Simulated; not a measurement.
# Sb4S4I4, r2SCAN: a self-consistent calculation at fixed positions

Program: an electronic-structure code (development build), plane waves with its own PAW datasets. The cell is a known structure type with other elements put in, then strained and with its atoms displaced. It was generated, and needn't be a real material.

## Input

Lengths are in Å, energies in eV and positions fractional. Keys for the starting density, mixing and convergence are left out.

```yaml
crystal:
  lattice:
    - [8.529801, 0.020224, -0.008714]
    - [0.009596, 4.016821, -0.009227]
    - [-0.010431, -0.023279, 10.089234]
  atoms:
    - { symbol: Sb, position: [0.113792, 0.251134, 0.089747] }
    - { symbol: Sb, position: [0.373393, 0.649235, 0.585307] }
    - { symbol: Sb, position: [0.648135, 0.240193, 0.3821] }
    - { symbol: Sb, position: [0.905734, 0.716873, 0.865617] }
    - { symbol: S, position: [0.795031, 0.241673, 0.039954] }
    - { symbol: S, position: [0.699669, 0.722224, 0.542772] }
    - { symbol: S, position: [0.331301, 0.246491, 0.462954] }
    - { symbol: S, position: [0.176838, 0.772425, 0.937583] }
    - { symbol: I, position: [0.544124, 0.231208, 0.825775] }
    - { symbol: I, position: [0.987132, 0.778281, 0.323476] }
    - { symbol: I, position: [0.984898, 0.323139, 0.70345] }
    - { symbol: I, position: [0.509416, 0.774511, 0.159986] }
kpoints:
  mp_grid: { grid: [2, 5, 2], shift: [0.0, 0.0, 0.5] }
magnetization:
  spin_polarized: false
scf:
  occupations: { method: cold, width: 0.0332 }
  lower_state_search: "off"
hamiltonian:
  pseudopotentials: { kind: paw }
  xc: r2scan
basis:
  ecutwfc: 500
```

## Result

- Free energy: -59730.3882 eV per cell, -4977.5323 eV per atom (its zero depends on the PAW datasets)
- Energy extrapolated to zero smearing: -59730.3882 eV per cell
- Valence electrons: 152
- k-points at the start of the run: 10
- Spin: not polarised

Electrons near each atom are the smooth valence density's integral over a sphere (radii in Å: Sb 1.40, S 1.32, I 1.40). The spheres may overlap, only waves up to 11 Å⁻¹ are summed, and the values aren't ionic charges.

| Atom | Electrons |
|---|---|
| Sb 1 | 12.88 |
| Sb 2 | 13.24 |
| Sb 3 | 12.80 |
| Sb 4 | 13.25 |
| S 5 | 5.14 |
| S 6 | 5.25 |
| S 7 | 5.62 |
| S 8 | 5.37 |
| I 9 | 15.06 |
| I 10 | 15.07 |
| I 11 | 15.34 |
| I 12 | 15.07 |

Long-wave Fourier components of the smooth valence density, as the integral over the cell of the density times exp(-iG·r), in electrons:

| h k l | d, Å | Re | Im |
|---|---|---|---|
| 0 0 1 | 10.089 | 2.80 | 3.32 |
| 1 0 0 | 8.530 | 3.90 | 8.73 |
| 1 0 -1 | 6.520 | 11.4 | -5.03 |
| 1 0 1 | 6.507 | 9.84 | 4.23 |
| 0 0 2 | 5.045 | -8.66 | 5.34 |
| 1 0 -2 | 4.346 | 15.0 | -17.0 |
| 1 0 2 | 4.338 | -31.1 | -2.76 |
| 2 0 0 | 4.265 | 40.2 | -3.84 |
| 0 1 0 | 4.017 | -7.75 | -1.19 |
| 2 0 -1 | 3.931 | 26.5 | -14.2 |
| 2 0 1 | 3.925 | -9.64 | -7.51 |
| 0 1 -1 | 3.738 | -6.48 | 9.32 |
| 0 1 1 | 3.726 | 19.7 | -15.2 |
| 1 1 0 | 3.641 | 0.56 | 5.64 |

This state isn't known to be the ground state.
